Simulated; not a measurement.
# K2Au8Sn4Ge, r2SCAN: a self-consistent calculation at fixed positions

Program: an electronic-structure code (development build), plane waves with its own PAW datasets. The cell is a crystal's, with a point defect. It was generated, and needn't be a real material.

## Input

Lengths are in Å, energies in eV and positions fractional. Keys for the starting density, mixing and convergence are left out.

```yaml
crystal:
  lattice:
    - [-4.508749, 4.624625, 4.146409]
    - [4.540261, -4.566745, 4.117885]
    - [4.467622, 4.525618, -4.083795]
  atoms:
    - { symbol: K, position: [0.49256, 0.002439, 0.500039] }
    - { symbol: K, position: [0.999987, 0.503872, 0.501136] }
    - { symbol: Au, position: [0.24168, 0.226936, 0.301114] }
    - { symbol: Au, position: [0.761877, 0.07427, 0.007646] }
    - { symbol: Au, position: [0.929434, 0.935664, 0.703456] }
    - { symbol: Au, position: [0.0611, 0.758955, 0.988629] }
    - { symbol: Au, position: [0.742021, 0.441929, 0.008662] }
    - { symbol: Au, position: [0.271539, 0.254594, 0.696803] }
    - { symbol: Au, position: [0.427502, 0.728981, 0.99079] }
    - { symbol: Au, position: [0.55771, 0.575263, 0.304109] }
    - { symbol: Sn, position: [0.600664, 0.610841, 0.711099] }
    - { symbol: Sn, position: [0.39151, 0.104419, 0.001279] }
    - { symbol: Sn, position: [0.898253, 0.894132, 0.284327] }
    - { symbol: Sn, position: [0.099072, 0.390352, 0.997177] }
    - { symbol: Ge, position: [0.966691, 0.230064, 0.685537] }
kpoints:
  mp_grid: { grid: [3, 3, 3], shift: [0.5, 0.5, 0.0] }
magnetization:
  spin_polarized: false
scf:
  occupations: { method: fermi_dirac }
  lower_state_search: "off"
hamiltonian:
  pseudopotentials: { kind: paw }
  xc: r2scan
basis:
  ecutwfc: 500
```

## Result

- Free energy: -136847.3789 eV per cell, -9123.1586 eV per atom (its zero depends on the PAW datasets)
- Energy extrapolated to zero smearing: -136847.2947 eV per cell
- Valence electrons: 240
- k-points at the start of the run: 14
- Spin: not polarised

Electrons near each atom are the smooth valence density's integral over a sphere (radii in Å: K 1.40, Au 1.40, Sn 1.40, Ge 1.40). The spheres may overlap, only waves up to 11 Å⁻¹ are summed, and the values aren't ionic charges.

| Atom | Electrons |
|---|---|
| K 1 | 7.87 |
| K 2 | 7.88 |
| Au 3 | 17.88 |
| Au 4 | 17.88 |
| Au 5 | 18.14 |
| Au 6 | 17.90 |
| Au 7 | 17.88 |
| Au 8 | 18.10 |
| Au 9 | 17.88 |
| Au 10 | 17.85 |
| Sn 11 | 12.22 |
| Sn 12 | 12.21 |
| Sn 13 | 12.22 |
| Sn 14 | 12.82 |
| Ge 15 | 14.37 |

Long-wave Fourier components of the smooth valence density, as its integral over the cell times exp(-iG·r), in electrons:

| h k l | d, Å | Re | Im |
|---|---|---|---|
| 1 -1 0 | 6.448 | 47.0 | 11.2 |
| 0 0 1 | 6.390 | 44.8 | 12.3 |
| 1 0 0 | 6.175 | 11.7 | 1.65 |
| 0 1 0 | 6.113 | 2.47 | -11.6 |
| 0 1 -1 | 6.090 | -11.6 | 3.48 |
| 1 0 -1 | 6.066 | -0.79 | -11.4 |
| 1 -1 1 | 4.575 | -46.7 | -5.40 |
| 1 -1 -1 | 4.504 | -25.2 | -3.30 |
| 1 1 -1 | 4.132 | 17.7 | 1.14 |
| 2 -1 0 | 3.682 | -8.35 | -6.40 |
| 1 0 1 | 3.670 | -2.83 | 23.5 |
| 1 -2 1 | 3.655 | -0.35 | 3.74 |
| 1 -2 0 | 3.642 | -6.30 | 10.6 |
| 2 -1 -1 | 3.639 | 15.4 | -14.8 |

This state isn't known to be the ground state.
